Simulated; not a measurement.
# Cu2W2O8, r2SCAN: a self-consistent calculation at fixed positions

Program: an electronic-structure code (development build), plane waves with its own PAW datasets. The cell matches entry 1008036 of the Crystallography Open Database, at 0.996 times its volume per atom.

## Input

Lengths are in Å, energies in eV and positions fractional. Keys for the starting density, mixing and convergence are left out.

```yaml
crystal:
  lattice:
    - [4.690384, 0.0, 0.0]
    - [0.730603, 5.775203, 0.0]
    - [-0.207214, -0.113345, 4.861625]
  atoms:
    - { symbol: Cu, position: [0.4962, 0.6621, 0.2362] }
    - { symbol: Cu, position: [0.5038, 0.3379, 0.7638] }
    - { symbol: W, position: [0.0166, 0.1745, 0.267] }
    - { symbol: W, position: [0.9834, 0.8255, 0.733] }
    - { symbol: O, position: [0.2481, 0.3556, 0.4171] }
    - { symbol: O, position: [0.7519, 0.6444, 0.5829] }
    - { symbol: O, position: [0.2243, 0.8769, 0.4324] }
    - { symbol: O, position: [0.7757, 0.1231, 0.5676] }
    - { symbol: O, position: [0.7293, 0.3859, 0.0956] }
    - { symbol: O, position: [0.2707, 0.6141, 0.9044] }
    - { symbol: O, position: [0.7845, 0.9036, 0.0512] }
    - { symbol: O, position: [0.2155, 0.0964, 0.9488] }
kpoints:
  mp_grid: { grid: [4, 3, 4], shift: [0.5, 0.0, 0.5] }
magnetization:
  spin_polarized: false
scf:
  occupations: { method: fermi_dirac }
  lower_state_search: "off"
hamiltonian:
  pseudopotentials: { kind: paw }
  xc: r2scan
basis:
  ecutwfc: 500
```

## Result

- Free energy: -38605.5361 eV per cell, -3217.1280 eV per atom (its zero depends on the PAW datasets)
- Energy extrapolated to zero smearing: -38605.4545 eV per cell
- Valence electrons: 114
- k-points at the start of the run: 24
- Spin: not polarised

Electrons near each atom are the smooth valence density's integral over a sphere (radii in Å: Cu 1.40, W 1.40, O 0.95). The spheres may overlap, only waves up to 11 Å⁻¹ are summed, and the values aren't ionic charges.

| Atom | Electrons |
|---|---|
| Cu 1 | 18.92 |
| Cu 2 | 18.92 |
| W 3 | 13.62 |
| W 4 | 13.62 |
| O 5 | 5.83 |
| O 6 | 5.83 |
| O 7 | 5.84 |
| O 8 | 5.84 |
| O 9 | 5.77 |
| O 10 | 5.77 |
| O 11 | 5.77 |
| O 12 | 5.77 |

Long-wave Fourier components of the smooth valence density, as its integral over the cell times exp(-iG·r), in electrons:

| h k l | d, Å | Re | Im |
|---|---|---|---|
| 0 1 0 | 5.774 | -6.04 | 0.00 |
| 0 0 1 | 4.862 | 0.77 | 0.00 |
| 1 0 0 | 4.650 | -10.4 | 0.00 |
| 1 1 0 | 3.864 | 27.4 | 0.00 |
| 0 1 -1 | 3.762 | -10.1 | 0.00 |
| 0 1 1 | 3.677 | 6.47 | 0.00 |
| 1 0 -1 | 3.428 | -2.15 | 0.00 |
| 1 -1 0 | 3.419 | 27.8 | 0.00 |
| 1 0 1 | 3.296 | -7.49 | 0.00 |
| 1 1 -1 | 3.099 | 40.9 | 0.00 |
| 1 1 1 | 2.956 | -34.4 | 0.00 |
| 0 2 0 | 2.887 | -18.4 | 0.00 |
| 1 -1 -1 | 2.817 | -31.5 | 0.00 |
| 1 -1 1 | 2.777 | 33.6 | 0.00 |

This state isn't known to be the ground state.
